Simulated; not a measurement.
# Ni4CeCd, PBE: a self-consistent calculation at fixed positions

Program: an electronic-structure code (development build), plane waves with its own PAW datasets. The cell is strained, with displaced atoms. It was generated, and needn't be a real material.

## Input

Lengths are in Å, energies in eV and positions fractional. Keys for the starting density, mixing and convergence are left out.

```yaml
crystal:
  lattice:
    - [-0.153202, 3.623664, 3.635475]
    - [3.571286, -0.105393, 3.587667]
    - [3.589996, 3.594566, -0.124104]
  atoms:
    - { symbol: Ni, position: [0.600723, 0.605948, 0.591449] }
    - { symbol: Ni, position: [0.097989, 0.622694, 0.650483] }
    - { symbol: Ni, position: [0.61346, 0.635228, 0.11497] }
    - { symbol: Ni, position: [0.62143, 0.098101, 0.619816] }
    - { symbol: Ce, position: [0.22671, 0.257009, 0.244716] }
    - { symbol: Cd, position: [0.973898, 0.021401, 0.992111] }
kpoints:
  mp_grid: { grid: [4, 4, 4], shift: [0.0, 0.0, 0.5] }
magnetization:
  spin_polarized: false
scf:
  occupations: { method: fermi_dirac }
  lower_state_search: "off"
hamiltonian:
  pseudopotentials: { kind: paw }
  xc: pbe
basis:
  ecutwfc: 420
```

## Result

- Free energy: -38190.4311 eV per cell, -6365.0719 eV per atom (its zero depends on the PAW datasets)
- Energy extrapolated to zero smearing: -38190.3192 eV per cell
- Valence electrons: 104
- k-points at the start of the run: 32
- Spin: not polarised

Electrons near each atom are the smooth valence density's integral over a sphere (radii in Å: Ni 1.38, Ce 1.40, Cd 1.40). The spheres may overlap, only waves up to 11 Å⁻¹ are summed, and the values aren't ionic charges.

| Atom | Electrons |
|---|---|
| Ni 1 | 17.60 |
| Ni 2 | 17.55 |
| Ni 3 | 17.56 |
| Ni 4 | 17.55 |
| Ce 5 | 9.42 |
| Cd 6 | 18.82 |

Long-wave Fourier components of the smooth valence density, as its integral over the cell times exp(-iG·r), in electrons:

| h k l | d, Å | Re | Im |
|---|---|---|---|
| 1 0 0 | 4.318 | -5.82 | 16.6 |
| 0 0 1 | 4.272 | -5.44 | 15.0 |
| 0 1 0 | 4.244 | -5.25 | 13.7 |
| 1 1 1 | 4.083 | -9.36 | -13.0 |
| 1 1 0 | 3.670 | 7.63 | -0.15 |
| 1 0 1 | 3.659 | 12.7 | 2.96 |
| 0 1 1 | 3.652 | 8.69 | -0.55 |
| 1 0 -1 | 2.652 | 16.4 | -3.33 |
| 1 -1 0 | 2.635 | 15.2 | 6.30 |
| 0 1 -1 | 2.620 | 15.4 | -1.56 |
| 2 1 1 | 2.563 | 16.9 | -1.22 |
| 1 1 2 | 2.538 | 17.3 | -6.09 |
| 1 2 1 | 2.530 | 18.1 | -11.6 |
| 1 -1 -1 | 2.252 | 22.5 | 23.8 |

This state isn't known to be the ground state.
